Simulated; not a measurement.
# AuF6Ag, r2SCAN with spin-orbit coupling: a self-consistent calculation at fixed positions

Program: an electronic-structure code (development build), plane waves with its own PAW datasets. The cell is a known structure type with other elements put in, at an estimated volume. It was generated, and needn't be a real material.

## Input

Lengths are in Å, energies in eV and positions fractional. Keys for the starting density, mixing and convergence are left out.

```yaml
crystal:
  lattice:
    - [2.597037, 4.498194, 0.0]
    - [-2.597037, 4.498194, 0.0]
    - [0.0, -2.998796, 4.804696]
  atoms:
    - { symbol: Au, position: [0.0, 0.0, 0.0] }
    - { symbol: F, position: [0.234, 0.644, 0.745] }
    - { symbol: F, position: [0.867, 0.234, 0.745] }
    - { symbol: F, position: [0.644, 0.867, 0.745] }
    - { symbol: F, position: [0.766, 0.356, 0.255] }
    - { symbol: F, position: [0.133, 0.766, 0.255] }
    - { symbol: F, position: [0.356, 0.133, 0.255] }
    - { symbol: Ag, position: [0.5, 0.5, 0.5] }
kpoints:
  mp_grid: { grid: [4, 4, 4], shift: [0.0, 0.0, 0.5] }
magnetization:
  noncollinear: true
  spin_orbit: true
scf:
  occupations: { method: fermi_dirac }
hamiltonian:
  pseudopotentials: { kind: paw_fr }
  xc: r2scan
basis:
  ecutwfc: 500
```

## Result

- Free energy: -25584.8320 eV per cell, -3198.1040 eV per atom (its zero depends on the PAW datasets)
- Energy extrapolated to zero smearing: -25584.8163 eV per cell
- Valence electrons: 80
- k-points at the start of the run: 64 (the crystal's symmetry wasn't imposed)
- Spin: spinor wavefunctions, with every site's spin moment under 0.01 μB

Electrons near each atom are the smooth valence density's integral over a sphere (radii in Å: Au 1.40, F 0.96, Ag 1.40). The spheres may overlap, only waves up to 11 Å⁻¹ are summed, and the values aren't ionic charges.

| Atom | Electrons |
|---|---|
| Au 1 | 18.26 |
| F 2 | 6.73 |
| F 3 | 6.73 |
| F 4 | 6.73 |
| F 5 | 6.73 |
| F 6 | 6.73 |
| F 7 | 6.73 |
| Ag 8 | 18.36 |

Long-wave Fourier components of the smooth valence density, as the integral over the cell of the density times exp(-iG·r), in electrons:

| h k l | d, Å | Re | Im |
|---|---|---|---|
| 0 0 1 | 4.805 | -1.86 | 0.00 |
| 0 1 0 | 4.294 | 1.16 | 0.00 |
| 1 0 0 | 4.294 | 1.16 | 0.00 |
| 1 1 -1 | 4.294 | 1.16 | 0.00 |
| 0 1 -1 | 3.816 | 34.1 | 0.00 |
| 1 0 -1 | 3.816 | 34.1 | 0.00 |
| 1 1 0 | 3.816 | 34.1 | 0.00 |
| 0 1 1 | 2.812 | 17.0 | 0.00 |
| 1 0 1 | 2.812 | 17.0 | 0.00 |
| 1 1 -2 | 2.812 | 17.0 | 0.00 |
| 1 -1 0 | 2.597 | 7.77 | 0.00 |
| 1 2 -1 | 2.597 | 7.76 | 0.00 |
| 2 1 -1 | 2.597 | 7.76 | 0.00 |
| 0 1 -2 | 2.427 | -3.01 | 0.00 |

This state isn't known to be the ground state.
